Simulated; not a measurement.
# Ta2O5, a composed functional: a self-consistent calculation at fixed positions

Program: an electronic-structure code (development build), plane waves with its own PAW datasets. The cell is strained, with displaced atoms. It was generated, and needn't be a real material.

## Input

Lengths are in Å, energies in eV and positions fractional. Keys for the starting density, mixing and convergence are left out.

```yaml
crystal:
  lattice:
    - [2.65863904, 2.3975216, 0.01146253]
    - [2.65827922, -2.3971215, 0.00337094]
    - [1.84452533, -0.009435, -5.59784066]
  atoms:
    - { symbol: Ta, position: [0.2145131, 0.22416003, 0.72816803] }
    - { symbol: Ta, position: [0.84035481, 0.74954322, 0.28199615] }
    - { symbol: O, position: [0.37516909, 0.04216169, 0.05690732] }
    - { symbol: O, position: [0.96356245, 0.68194832, 0.9300464] }
    - { symbol: O, position: [0.77499071, 0.38281726, 0.71361574] }
    - { symbol: O, position: [0.60776435, 0.2267594, 0.30866111] }
    - { symbol: O, position: [0.19966972, 0.77220327, 0.50093563] }
kpoints:
  mp_grid: { grid: [4, 4, 2], shift: [0, 0, 0] }
magnetization:
  spin_polarized: false
scf:
  occupations: { method: fermi_dirac, width: 0.0269 }
hamiltonian:
  pseudopotentials: { kind: paw }
  xc:
    exchange: pbe
    correlation: pbe
    exx: { coeff: 0.253, omega: 0.288 }
basis:
  ecutwfc: 420
```

## Result

The hybrid ran on the mesh above. Its free energy and density were then corrected to a 5×5×3 mesh, by adding the change that a PBE run showed between the two meshes.

- Free energy: -22701.5847 eV per cell, -3243.0835 eV per atom (its zero depends on the PAW datasets)
- Valence electrons: 56
- k-points at the start of the run: 20
- Spin: not polarised

Electrons near each atom are the smooth valence density's integral over a sphere (radii in Å: Ta 1.40, O 0.95). The spheres may overlap, only waves up to 11 Å⁻¹ are summed, and the values aren't ionic charges.

| Atom | Electrons |
|---|---|
| Ta 1 | 12.17 |
| Ta 2 | 11.42 |
| O 3 | 5.71 |
| O 4 | 5.75 |
| O 5 | 6.11 |
| O 6 | 5.86 |
| O 7 | 5.85 |

Long-wave Fourier components of the smooth valence density, as its integral over the cell times exp(-iG·r), in electrons:

| h k l | d, Å | Re | Im |
|---|---|---|---|
| 0 0 1 | 5.603 | -1.78 | 0.81 |
| 1 0 0 | 3.481 | 5.41 | -0.14 |
| 0 1 0 | 3.477 | 1.67 | -0.02 |
| 0 1 1 | 3.289 | 12.4 | -5.35 |
| 1 0 1 | 3.284 | 8.81 | 5.15 |
| 0 0 2 | 2.801 | -7.72 | 2.16 |
| 1 0 -1 | 2.711 | -7.30 | -4.92 |
| 0 1 -1 | 2.704 | -5.91 | 5.01 |
| 1 1 1 | 2.630 | 0.00 | -0.62 |
| 1 1 0 | 2.527 | -6.73 | 2.77 |
| 0 1 2 | 2.456 | -1.62 | 8.68 |
| 1 0 2 | 2.450 | -5.76 | -6.69 |
| 1 -1 0 | 2.397 | -2.99 | -15.9 |
| 1 1 2 | 2.257 | -4.14 | 1.33 |

This state isn't known to be the ground state.
